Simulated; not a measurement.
# Pt3Se3As, HSE06: a self-consistent calculation at fixed positions

Program: an electronic-structure code (development build), plane waves with its own PAW datasets. The cell is a known structure type with other elements put in, at an estimated volume. It was generated, and needn't be a real material.

## Input

Lengths are in Å, energies in eV and positions fractional. Keys for the starting density, mixing and convergence are left out.

```yaml
crystal:
  lattice:
    - [4.501219, 2.598777, 2.156818]
    - [-4.501219, 2.598777, 2.156818]
    - [0.0, -5.197563, 2.156818]
  atoms:
    - { symbol: Pt, position: [0.2052, 0.2052, 0.5896] }
    - { symbol: Pt, position: [0.5896, 0.2052, 0.2052] }
    - { symbol: Pt, position: [0.2052, 0.5896, 0.2052] }
    - { symbol: Se, position: [0.6532, 0.6532, 0.0376] }
    - { symbol: Se, position: [0.0376, 0.6532, 0.6532] }
    - { symbol: Se, position: [0.6532, 0.0376, 0.6532] }
    - { symbol: As, position: [0.745, 0.745, 0.745] }
kpoints:
  mp_grid: { grid: [2, 2, 2], shift: [0, 0, 0] }
magnetization:
  spin_polarized: false
scf:
  occupations: { method: fermi_dirac }
hamiltonian:
  pseudopotentials: { kind: paw }
  xc: hse06
basis:
  ecutwfc: 420
```

## Result

The hybrid ran on the mesh above. Its free energy and density were then corrected to a 4×4×4 mesh, by adding the change that a PBE run showed between the two meshes.

- Free energy: -58834.5205 eV per cell, -8404.9315 eV per atom (its zero depends on the PAW datasets)
- Valence electrons: 117
- k-points at the start of the run: 4
- Spin: not polarised

Electrons near each atom are the smooth valence density's integral over a sphere (radii in Å: Pt 1.40, Se 1.40, As 1.40). The spheres may overlap, only waves up to 11 Å⁻¹ are summed, and the values aren't ionic charges.

| Atom | Electrons |
|---|---|
| Pt 1 | 16.64 |
| Pt 2 | 16.64 |
| Pt 3 | 16.64 |
| Se 4 | 15.29 |
| Se 5 | 15.29 |
| Se 6 | 15.29 |
| As 7 | 15.42 |

Long-wave Fourier components of the smooth valence density, as its integral over the cell times exp(-iG·r), in electrons:

| h k l | d, Å | Re | Im |
|---|---|---|---|
| 0 0 1 | 4.979 | -6.98 | 11.0 |
| 0 1 0 | 4.979 | -6.98 | 11.0 |
| 1 0 0 | 4.979 | -6.98 | 11.0 |
| 1 0 -1 | 4.501 | -1.40 | 0.00 |
| 1 -1 0 | 4.501 | -1.40 | 0.00 |
| 0 1 -1 | 4.501 | -1.40 | 0.00 |
| 1 1 -1 | 3.339 | 5.64 | 17.3 |
| 1 -1 -1 | 3.339 | 5.64 | -17.3 |
| 1 -1 1 | 3.339 | 5.64 | 17.3 |
| 1 1 0 | 2.988 | -24.7 | 24.5 |
| 0 1 1 | 2.988 | -24.7 | 24.5 |
| 1 0 1 | 2.988 | -24.7 | 24.5 |
| 1 0 -2 | 2.682 | 0.40 | -3.67 |
| 2 0 -1 | 2.682 | 0.40 | 3.67 |

This state isn't known to be the ground state.
